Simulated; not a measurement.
# Nd3GaN, r2SCAN +U: a self-consistent calculation at fixed positions

Program: an electronic-structure code (development build), plane waves with its own PAW datasets. The cell matches entry 1523788 of the Crystallography Open Database, at 1.041 times its volume per atom.

## Input

Lengths are in Å, energies in eV and positions fractional. Keys for the starting density, mixing and convergence are left out.

```yaml
crystal:
  lattice:
    - [5.13088193, 0.0, 0.0]
    - [0.0, 5.13088193, 0.0]
    - [0.0, 0.0, 5.13088193]
  atoms:
    - { symbol: Nd, position: [0.0, 0.5, 0.5] }
    - { symbol: Nd, position: [0.5, 0.0, 0.5] }
    - { symbol: Nd, position: [0.5, 0.5, 0.0] }
    - { symbol: Ga, position: [0.5, 0.5, 0.5] }
    - { symbol: "N", position: [0.0, 0.0, 0.0] }
kpoints:
  mp_grid: { grid: [4, 4, 4], shift: [0.5, 0.5, 0.5] }
magnetization:
  spin_polarized: true
scf:
  occupations: { method: fermi_dirac }
hamiltonian:
  pseudopotentials: { kind: paw }
  xc: r2scan
  hubbard:
    projectors: all-electron-ortho-atomic
    sites: [{ species: Nd, l: f, u_eff: 6.73 }]
basis:
  ecutwfc: 500
```

## Result

- Free energy: -26204.1501 eV per cell, -5240.8300 eV per atom (its zero depends on the PAW datasets)
- Energy extrapolated to zero smearing: -26204.1017 eV per cell
- Valence electrons: 60
- k-points at the start of the run: 32 (the crystal's symmetry wasn't imposed)
- Spin: collinear
- Total spin moment of the cell: about 9.8 μB

Electrons near each atom are the smooth valence density's integral over a sphere (radii in Å: Nd 1.40, Ga 1.40, N 1.02). The spheres may overlap, only waves up to 11 Å⁻¹ are summed, and the values aren't ionic charges. The spin moments are the program's own, from other spheres that don't overlap.

| Atom | Electrons | Spin moment, μB |
|---|---|---|
| Nd 1 | 11.65 | 3.04 |
| Nd 2 | 11.65 | 3.04 |
| Nd 3 | 11.65 | 3.04 |
| Ga 4 | 13.07 | -0.02 |
| N 5 | 4.25 | -0.52 |

Long-wave Fourier components of the smooth valence density, as its integral over the cell times exp(-iG·r), in electrons:

| h k l | d, Å | Re | Im |
|---|---|---|---|
| 0 0 1 | 5.131 | -17.3 | 0.00 |
| 0 1 0 | 5.131 | -17.3 | 0.00 |
| 1 0 0 | 5.131 | -17.3 | 0.00 |
| 0 1 1 | 3.628 | 6.29 | 0.00 |
| 0 1 -1 | 3.628 | 6.29 | 0.00 |
| 1 0 1 | 3.628 | 6.29 | 0.00 |
| 1 0 -1 | 3.628 | 6.29 | 0.00 |
| 1 1 0 | 3.628 | 6.29 | 0.00 |
| 1 -1 0 | 3.628 | 6.29 | 0.00 |
| 1 1 1 | 2.962 | 13.4 | 0.00 |
| 1 1 -1 | 2.962 | 13.4 | 0.00 |
| 1 -1 1 | 2.962 | 13.4 | 0.00 |
| 1 -1 -1 | 2.962 | 13.4 | 0.00 |
| 0 0 2 | 2.565 | 26.5 | 0.00 |

This state isn't known to be the ground state. An open f shell has many self-consistent states, and a run often ends in a higher one.
